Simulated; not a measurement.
# BaV2Ni2H8, r2SCAN: a self-consistent calculation at fixed positions

Program: an electronic-structure code (development build), plane waves with its own PAW datasets. The cell is a known structure type with other elements put in, at an estimated volume. It was generated, and needn't be a real material.

## Input

Lengths are in Å, energies in eV and positions fractional. Keys for the starting density, mixing and convergence are left out.

```yaml
crystal:
  lattice:
    - [2.426466, 4.202759, 0.0]
    - [-2.426466, 4.202759, 0.0]
    - [0.0, -2.80184, 7.170615]
  atoms:
    - { symbol: Ba, position: [0.0, 0.0, 0.0] }
    - { symbol: V, position: [0.42458, 0.42458, 0.27374] }
    - { symbol: V, position: [0.57542, 0.57542, 0.72626] }
    - { symbol: Ni, position: [0.16972, 0.16972, 0.50916] }
    - { symbol: Ni, position: [0.83028, 0.83028, 0.49084] }
    - { symbol: H, position: [0.3507, 0.3507, 0.0521] }
    - { symbol: H, position: [0.6493, 0.6493, 0.9479] }
    - { symbol: H, position: [0.8775, 0.5655, 0.6585] }
    - { symbol: H, position: [0.2155, 0.8775, 0.6585] }
    - { symbol: H, position: [0.5655, 0.2155, 0.6585] }
    - { symbol: H, position: [0.1225, 0.4345, 0.3415] }
    - { symbol: H, position: [0.7845, 0.1225, 0.3415] }
    - { symbol: H, position: [0.4345, 0.7845, 0.3415] }
kpoints:
  mp_grid: { grid: [5, 5, 3], shift: [0.0, 0.0, 0.5] }
magnetization:
  spin_polarized: false
scf:
  occupations: { method: fermi_dirac }
  lower_state_search: "off"
hamiltonian:
  pseudopotentials: { kind: paw }
  xc: r2scan
basis:
  ecutwfc: 500
```

## Result

- Free energy: -23612.4845 eV per cell, -1816.3450 eV per atom (its zero depends on the PAW datasets)
- Energy extrapolated to zero smearing: -23612.2467 eV per cell
- Valence electrons: 80
- k-points at the start of the run: 38
- Spin: not polarised

Electrons near each atom are the smooth valence density's integral over a sphere (radii in Å: Ba 1.40, V 1.40, Ni 1.38, H 0.66). The spheres may overlap, only waves up to 11 Å⁻¹ are summed, and the values aren't ionic charges.

| Atom | Electrons |
|---|---|
| Ba 1 | 7.39 |
| V 2 | 12.37 |
| V 3 | 12.37 |
| Ni 4 | 17.32 |
| Ni 5 | 17.32 |
| H 6 | 0.73 |
| H 7 | 0.73 |
| H 8 | 0.69 |
| H 9 | 0.69 |
| H 10 | 0.69 |
| H 11 | 0.69 |
| H 12 | 0.69 |
| H 13 | 0.69 |

Long-wave Fourier components of the smooth valence density, as its integral over the cell times exp(-iG·r), in electrons:

| h k l | d, Å | Re | Im |
|---|---|---|---|
| 0 0 1 | 7.171 | -30.8 | 0.00 |
| 0 1 0 | 4.125 | 1.43 | 0.00 |
| 1 0 0 | 4.125 | 1.43 | 0.00 |
| 1 1 -1 | 4.125 | 1.43 | 0.00 |
| 0 1 -1 | 3.914 | -0.11 | 0.00 |
| 1 0 -1 | 3.914 | -0.11 | 0.00 |
| 1 1 0 | 3.914 | -0.11 | 0.00 |
| 0 0 2 | 3.585 | 15.2 | 0.00 |
| 0 1 1 | 3.312 | -15.5 | 0.00 |
| 1 0 1 | 3.312 | -15.5 | 0.00 |
| 1 1 -2 | 3.312 | -15.5 | 0.00 |
| 0 1 -2 | 3.006 | 31.0 | 0.00 |
| 1 0 -2 | 3.006 | 31.0 | 0.00 |
| 1 1 1 | 3.006 | 31.0 | 0.00 |

This state isn't known to be the ground state.
